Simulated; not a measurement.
# Sn3Rh3Ho3, PBE: a self-consistent calculation at fixed positions

Program: an electronic-structure code (development build), plane waves with its own PAW datasets. The cell is strained, with displaced atoms. It was generated, and needn't be a real material.

## Input

Lengths are in Å, energies in eV and positions fractional. Keys for the starting density, mixing and convergence are left out.

```yaml
crystal:
  lattice:
    - [3.774024, 6.509866, 0.069687]
    - [-3.797199, 6.523246, 0.037549]
    - [0.016062, 0.030944, 3.839515]
  atoms:
    - { symbol: Sn, position: [0.727035, 0.273305, 0.503456] }
    - { symbol: Sn, position: [0.264382, 0.994937, 0.484258] }
    - { symbol: Sn, position: [0.986157, 0.75532, 0.530107] }
    - { symbol: Rh, position: [0.010025, 0.982288, 0.029836] }
    - { symbol: Ho, position: [0.406505, 0.620224, 0.035548] }
    - { symbol: Ho, position: [0.612518, 0.975527, 0.003301] }
    - { symbol: Ho, position: [0.001136, 0.404184, 0.983346] }
    - { symbol: Rh, position: [0.327891, 0.321698, 0.507081] }
    - { symbol: Rh, position: [0.683994, 0.656609, 0.515325] }
kpoints:
  mp_grid: { grid: [3, 3, 5], shift: [0.0, 0.0, 0.0] }
magnetization:
  spin_polarized: false
scf:
  occupations: { method: fermi_dirac }
  lower_state_search: "off"
hamiltonian:
  pseudopotentials: { kind: paw }
  xc: pbe
basis:
  ecutwfc: 420
```

## Result

- Free energy: -71238.8377 eV per cell, -7915.4264 eV per atom (its zero depends on the PAW datasets)
- Energy extrapolated to zero smearing: -71237.8125 eV per cell
- Valence electrons: 156
- k-points at the start of the run: 23
- Spin: not polarised

Electrons near each atom are the smooth valence density's integral over a sphere (radii in Å: Sn 1.40, Rh 1.40, Ho 1.40). The spheres may overlap, only waves up to 11 Å⁻¹ are summed, and the values aren't ionic charges.

| Atom | Electrons |
|---|---|
| Sn 1 | 12.34 |
| Sn 2 | 12.43 |
| Sn 3 | 12.46 |
| Rh 4 | 16.42 |
| Ho 5 | 19.03 |
| Ho 6 | 19.04 |
| Ho 7 | 19.02 |
| Rh 8 | 16.20 |
| Rh 9 | 16.36 |

Long-wave Fourier components of the smooth valence density, as its integral over the cell times exp(-iG·r), in electrons:

| h k l | d, Å | Re | Im |
|---|---|---|---|
| 0 1 0 | 6.557 | 0.34 | 6.29 |
| 1 0 0 | 6.536 | 0.11 | 2.16 |
| 1 1 0 | 6.516 | -4.17 | -3.60 |
| 0 0 1 | 3.839 | 4.47 | -1.67 |
| 1 -1 0 | 3.785 | 8.86 | 8.96 |
| 1 2 0 | 3.774 | 8.13 | 18.0 |
| 2 1 0 | 3.762 | 2.90 | -9.49 |
| 1 0 1 | 3.333 | 3.13 | 2.93 |
| 1 1 1 | 3.332 | 4.96 | -8.89 |
| 0 1 1 | 3.314 | 8.66 | 2.55 |
| 0 1 -1 | 3.312 | 5.78 | 8.69 |
| 1 0 -1 | 3.288 | 10.1 | -3.58 |
| 1 1 -1 | 3.284 | 7.77 | 5.33 |
| 0 2 0 | 3.278 | 10.9 | 8.11 |

This state isn't known to be the ground state.
